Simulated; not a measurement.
# RbOH, a composed functional: a self-consistent calculation at fixed positions

Program: an electronic-structure code (development build), plane waves with its own PAW datasets. The system is an isolated atom, molecule or cluster in a periodic box.

## Input

Lengths are in Å, energies in eV and positions fractional. Keys for the starting density, mixing and convergence are left out.

```yaml
crystal:
  lattice:
    - [14.085905, 0.0, 0.0]
    - [0.0, 14.085905, 0.0]
    - [0.0, 0.0, 14.085905]
  atoms:
    - { symbol: Rb, position: [0.5, 0.5, 0.5] }
    - { symbol: O, position: [0.641498939, 0.5, 0.598162133] }
    - { symbol: H, position: [0.365391774, 0.5, 0.593381835] }
kpoints:
  mp_grid: { grid: [1, 1, 1], shift: [0, 0, 0] }
magnetization:
  spin_polarized: false
scf:
  occupations: { method: gaussian, width: 0.1775 }
hamiltonian:
  pseudopotentials: { kind: paw }
  xc:
    exchange: hjs_pbesol
    correlation: pbesol
    exx: { coeff: 0.222, omega: 0.244 }
basis:
  ecutwfc: 420
```

## Result

- Free energy: -3802.0439 eV per cell, -1267.3480 eV per atom (its zero depends on the PAW datasets)
- Valence electrons: 16
- k-points at the start of the run: 1
- Spin: not polarised

Electrons near each atom are the smooth valence density's integral over a sphere (radii in Å: Rb 1.40, O 0.95, H 0.66). The spheres may overlap, only waves up to 11 Å⁻¹ are summed, and the values aren't ionic charges.

| Atom | Electrons |
|---|---|
| Rb 1 | 7.47 |
| O 2 | 5.24 |
| H 3 | 0.50 |

Long-wave Fourier components of the smooth valence density, as its integral over the cell times exp(-iG·r), in electrons:

| h k l | d, Å | Re | Im |
|---|---|---|---|
| 0 0 1 | 14.086 | -14.2 | 4.36 |
| 0 1 0 | 14.086 | -15.6 | 0.00 |
| 1 0 0 | 14.086 | -12.8 | 4.04 |
| 0 1 1 | 9.960 | 13.8 | -4.25 |
| 0 1 -1 | 9.960 | 13.8 | 4.25 |
| 1 0 1 | 9.960 | 9.26 | -5.97 |
| 1 0 -1 | 9.960 | 13.9 | -0.52 |
| 1 1 0 | 9.960 | 12.4 | -3.97 |
| 1 -1 0 | 9.960 | 12.4 | -3.97 |
| 1 1 1 | 8.133 | -8.99 | 5.84 |
| 1 1 -1 | 8.133 | -13.5 | 0.53 |
| 1 -1 1 | 8.133 | -8.99 | 5.84 |
| 1 -1 -1 | 8.133 | -13.5 | 0.53 |
| 0 0 2 | 7.043 | 9.74 | -6.71 |

This state isn't known to be the ground state.
